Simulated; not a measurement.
# Dy2As4Os2, PBE: a self-consistent calculation at fixed positions

Program: an electronic-structure code (development build), plane waves with its own PAW datasets. The cell is a known structure type with other elements put in, then strained and with its atoms displaced. It was generated, and needn't be a real material.

## Input

Lengths are in Å, energies in eV and positions fractional. Keys for the starting density, mixing and convergence are left out.

```yaml
crystal:
  lattice:
    - [3.885128, -0.019436, -0.01035]
    - [-0.019436, 3.868095, -0.009985]
    - [-0.02624, -0.025314, 9.859653]
  atoms:
    - { symbol: Dy, position: [0.278125, 0.278132, 0.230561] }
    - { symbol: Dy, position: [0.718572, 0.704568, 0.760275] }
    - { symbol: As, position: [0.721721, 0.225981, 0.011216] }
    - { symbol: As, position: [0.238932, 0.681162, 0.018656] }
    - { symbol: As, position: [0.743675, 0.785705, 0.327464] }
    - { symbol: As, position: [0.19243, 0.296519, 0.692742] }
    - { symbol: Os, position: [0.783817, 0.212855, 0.485152] }
    - { symbol: Os, position: [0.171737, 0.715075, 0.506288] }
kpoints:
  mp_grid: { grid: [5, 5, 2], shift: [0.0, 0.5, 0.0] }
magnetization:
  spin_polarized: false
scf:
  occupations: { method: fermi_dirac }
  lower_state_search: "off"
hamiltonian:
  pseudopotentials: { kind: paw }
  xc: pbe
basis:
  ecutwfc: 420
```

## Result

- Free energy: -63399.5203 eV per cell, -7924.9400 eV per atom (its zero depends on the PAW datasets)
- Energy extrapolated to zero smearing: -63398.8212 eV per cell
- Valence electrons: 132
- k-points at the start of the run: 26
- Spin: not polarised

Electrons near each atom are the smooth valence density's integral over a sphere (radii in Å: Dy 1.40, As 1.40, Os 1.40). The spheres may overlap, only waves up to 11 Å⁻¹ are summed, and the values aren't ionic charges.

| Atom | Electrons |
|---|---|
| Dy 1 | 18.14 |
| Dy 2 | 18.11 |
| As 3 | 14.09 |
| As 4 | 14.12 |
| As 5 | 14.64 |
| As 6 | 14.44 |
| Os 7 | 15.18 |
| Os 8 | 15.10 |

Long-wave Fourier components of the smooth valence density, as its integral over the cell times exp(-iG·r), in electrons:

| h k l | d, Å | Re | Im |
|---|---|---|---|
| 0 0 1 | 9.859 | -9.79 | -2.65 |
| 0 0 2 | 4.930 | 1.28 | -3.11 |
| 1 0 0 | 3.885 | 4.58 | 1.59 |
| 0 1 0 | 3.868 | -10.6 | -1.12 |
| 1 0 -1 | 3.621 | -2.80 | -7.37 |
| 1 0 1 | 3.608 | -17.6 | 0.40 |
| 0 1 -1 | 3.607 | 5.18 | 3.47 |
| 0 1 1 | 3.594 | -12.6 | -9.82 |
| 0 0 3 | 3.287 | 13.5 | -12.0 |
| 1 0 -2 | 3.059 | 30.1 | 4.37 |
| 0 1 -2 | 3.051 | 20.3 | -4.27 |
| 1 0 2 | 3.043 | -15.1 | -0.33 |
| 0 1 2 | 3.035 | -11.7 | 6.22 |
| 1 -1 0 | 2.755 | 6.59 | 11.7 |

This state isn't known to be the ground state.
